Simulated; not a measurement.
# Ga2Y, r2SCAN: a self-consistent calculation at fixed positions

Program: an electronic-structure code (development build), plane waves with its own PAW datasets. The cell matches entry 1523309 of the Crystallography Open Database, at 0.994 times its volume per atom.

## Input

Lengths are in Å, energies in eV and positions fractional. Keys for the starting density, mixing and convergence are left out.

```yaml
crystal:
  lattice:
    - [4.20284079, 0.0, 0.0]
    - [-2.10142039, 3.63976392, 0.0]
    - [0.0, 0.0, 4.10403261]
  atoms:
    - { symbol: Ga, position: [0.3333, 0.6667, 0.5] }
    - { symbol: Ga, position: [0.6666, 0.3333, 0.5] }
    - { symbol: "Y", position: [0.0, 0.0, 0.0] }
kpoints:
  mp_grid: { grid: [5, 5, 5], shift: [0.0, 0.0, 0.5] }
magnetization:
  spin_polarized: false
scf:
  occupations: { method: fermi_dirac }
  lower_state_search: "off"
hamiltonian:
  pseudopotentials: { kind: paw }
  xc: r2scan
basis:
  ecutwfc: 500
```

## Result

- Free energy: -11442.6322 eV per cell, -3814.2107 eV per atom (its zero depends on the PAW datasets)
- Energy extrapolated to zero smearing: -11442.6195 eV per cell
- Valence electrons: 37
- k-points at the start of the run: 27
- Spin: not polarised

Electrons near each atom are the smooth valence density's integral over a sphere (radii in Å: Ga 1.40, Y 1.40). The spheres may overlap, only waves up to 11 Å⁻¹ are summed, and the values aren't ionic charges.

| Atom | Electrons |
|---|---|
| Ga 1 | 12.34 |
| Ga 2 | 12.34 |
| Y 3 | 8.86 |

Long-wave Fourier components of the smooth valence density, as its integral over the cell times exp(-iG·r), in electrons:

| h k l | d, Å | Re | Im |
|---|---|---|---|
| 0 0 1 | 4.104 | -14.0 | 0.00 |
| 1 -1 0 | 3.640 | -3.77 | 0.00 |
| 1 0 0 | 3.640 | -3.77 | 0.00 |
| 0 1 0 | 3.640 | -3.76 | 0.00 |
| 1 0 1 | 2.723 | 13.2 | 0.00 |
| 1 0 -1 | 2.723 | 13.2 | 0.00 |
| 1 -1 1 | 2.723 | 13.2 | 0.00 |
| 1 -1 -1 | 2.723 | 13.2 | 0.00 |
| 0 1 1 | 2.723 | 13.2 | 0.00 |
| 0 1 -1 | 2.723 | 13.2 | 0.00 |
| 2 -1 0 | 2.101 | 17.4 | 0.01 |
| 1 -2 0 | 2.101 | 17.4 | 0.00 |
| 1 1 0 | 2.101 | 17.4 | 0.00 |
| 0 0 2 | 2.052 | 17.1 | 0.00 |

This state isn't known to be the ground state.
